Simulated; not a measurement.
# Mn2Si2Np, RPBE: a self-consistent calculation at fixed positions

Program: an electronic-structure code (development build), plane waves with its own PAW datasets. The cell matches entry 1538024 of the Crystallography Open Database, at 1.020 times its volume per atom.

## Input

Lengths are in Å, energies in eV and positions fractional. Keys for the starting density, mixing and convergence are left out.

```yaml
crystal:
  lattice:
    - [0.0, 3.920718, 0.0]
    - [3.920718, 0.0, 0.0]
    - [1.960359, 1.960359, -4.800489]
  atoms:
    - { symbol: Mn, position: [0.75, 0.25, 0.5] }
    - { symbol: Mn, position: [0.25, 0.75, 0.5] }
    - { symbol: Si, position: [0.375, 0.375, 0.25] }
    - { symbol: Si, position: [0.625, 0.625, 0.75] }
    - { symbol: Np, position: [0.0, 0.0, 0.0] }
kpoints:
  mp_grid: { grid: [5, 5, 4], shift: [0.0, 0.0, 0.5] }
magnetization:
  spin_polarized: false
scf:
  occupations: { method: fermi_dirac }
  lower_state_search: "off"
hamiltonian:
  pseudopotentials: { kind: paw }
  xc: rpbe
basis:
  ecutwfc: 420
```

## Result

- Free energy: -23669.8965 eV per cell, -4733.9793 eV per atom (its zero depends on the PAW datasets)
- Energy extrapolated to zero smearing: -23669.7241 eV per cell
- Valence electrons: 53
- k-points at the start of the run: 30
- Spin: not polarised

Electrons near each atom are the smooth valence density's integral over a sphere (radii in Å: Mn 1.40, Si 1.40, Np 1.40). The spheres may overlap, only waves up to 11 Å⁻¹ are summed, and the values aren't ionic charges.

| Atom | Electrons |
|---|---|
| Mn 1 | 15.11 |
| Mn 2 | 15.11 |
| Si 3 | 4.06 |
| Si 4 | 4.06 |
| Np 5 | 12.06 |

Long-wave Fourier components of the smooth valence density, as the integral over the cell of the density times exp(-iG·r), in electrons:

| h k l | d, Å | Re | Im |
|---|---|---|---|
| 0 0 1 | 4.801 | -15.3 | 0.00 |
| 0 1 0 | 3.630 | 5.83 | 0.00 |
| 0 1 1 | 3.630 | 5.83 | 0.00 |
| 1 0 0 | 3.630 | 5.83 | 0.00 |
| 1 0 1 | 3.630 | 5.83 | 0.00 |
| 1 1 1 | 2.772 | -12.5 | 0.00 |
| 1 -1 0 | 2.772 | -12.5 | 0.00 |
| 0 1 2 | 2.479 | 5.41 | 0.00 |
| 0 1 -1 | 2.479 | 5.41 | 0.00 |
| 1 0 2 | 2.479 | 5.41 | 0.00 |
| 1 0 -1 | 2.479 | 5.41 | 0.00 |
| 1 1 0 | 2.401 | 22.0 | 0.00 |
| 1 1 2 | 2.401 | 22.0 | 0.00 |
| 1 -1 1 | 2.401 | 22.0 | 0.00 |

This state isn't known to be the ground state. Spin polarisation was switched off, and a magnetic state may lie much lower.
